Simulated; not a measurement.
# SrFeF2, r2SCAN50: a self-consistent calculation at fixed positions

Program: an electronic-structure code (development build), plane waves with its own PAW datasets. The cell is a known structure type with other elements put in, at an estimated volume. It was generated, and needn't be a real material.

## Input

Lengths are in Å, energies in eV and positions fractional. Keys for the starting density, mixing and convergence are left out.

```yaml
crystal:
  lattice:
    - [4.1299134, 0.0, 0.0]
    - [0.0, 4.1299134, 0.0]
    - [0.0, 0.0, 3.59569368]
  atoms:
    - { symbol: Sr, position: [0.5, 0.5, 0.5] }
    - { symbol: Fe, position: [0.0, 0.0, 0.0], spin: 4.0 }
    - { symbol: F, position: [0.5, 0.0, 0.0] }
    - { symbol: F, position: [0.0, 0.5, 0.0] }
kpoints:
  mp_grid: { grid: [3, 3, 3], shift: [0, 0, 0] }
magnetization:
  spin_polarized: true
scf:
  occupations: { method: cold, width: 0.1657 }
hamiltonian:
  pseudopotentials: { kind: paw }
  xc: r2scan50
basis:
  ecutwfc: 500
```

## Result

The hybrid ran on the mesh above. Its free energy and density were then corrected to a 4×4×5 mesh, by adding the change that an r2SCAN run showed between the two meshes.

- Free energy: -9658.1279 eV per cell, -2414.5320 eV per atom (its zero depends on the PAW datasets)
- Valence electrons: 40
- Spin: collinear
- Total spin moment of the cell: about 4.1 μB

Electrons near each atom are the smooth valence density's integral over a sphere (radii in Å: Sr 1.40, Fe 1.40, F 0.96). The spheres may overlap, only waves up to 11 Å⁻¹ are summed, and the values aren't ionic charges. The spin moments are the program's own, from other spheres that don't overlap.

| Atom | Electrons | Spin moment, μB |
|---|---|---|
| Sr 1 | 7.97 | 0.01 |
| Fe 2 | 15.32 | 3.48 |
| F 3 | 6.82 | 0.06 |
| F 4 | 6.82 | 0.06 |

Long-wave Fourier components of the smooth valence density, as its integral over the cell times exp(-iG·r), in electrons:

| h k l | d, Å | Re | Im |
|---|---|---|---|
| 0 1 0 | 4.130 | 7.09 | 0.00 |
| 1 0 0 | 4.130 | 7.09 | 0.00 |
| 0 0 1 | 3.596 | 18.3 | 0.00 |
| 1 1 0 | 2.920 | 4.82 | 0.00 |
| 1 -1 0 | 2.920 | 4.82 | 0.00 |
| 0 1 1 | 2.712 | 14.6 | 0.00 |
| 0 1 -1 | 2.712 | 14.6 | 0.00 |
| 1 0 1 | 2.712 | 14.6 | 0.00 |
| 1 0 -1 | 2.712 | 14.6 | 0.00 |
| 1 1 1 | 2.267 | -2.83 | 0.00 |
| 1 1 -1 | 2.267 | -2.83 | 0.00 |
| 1 -1 1 | 2.267 | -2.83 | 0.00 |
| 1 -1 -1 | 2.267 | -2.83 | 0.00 |
| 0 2 0 | 2.065 | 19.5 | 0.00 |

This state isn't known to be the ground state. A hybrid can settle in a wrong state on a partly filled d or f shell, so these values are doubtful.
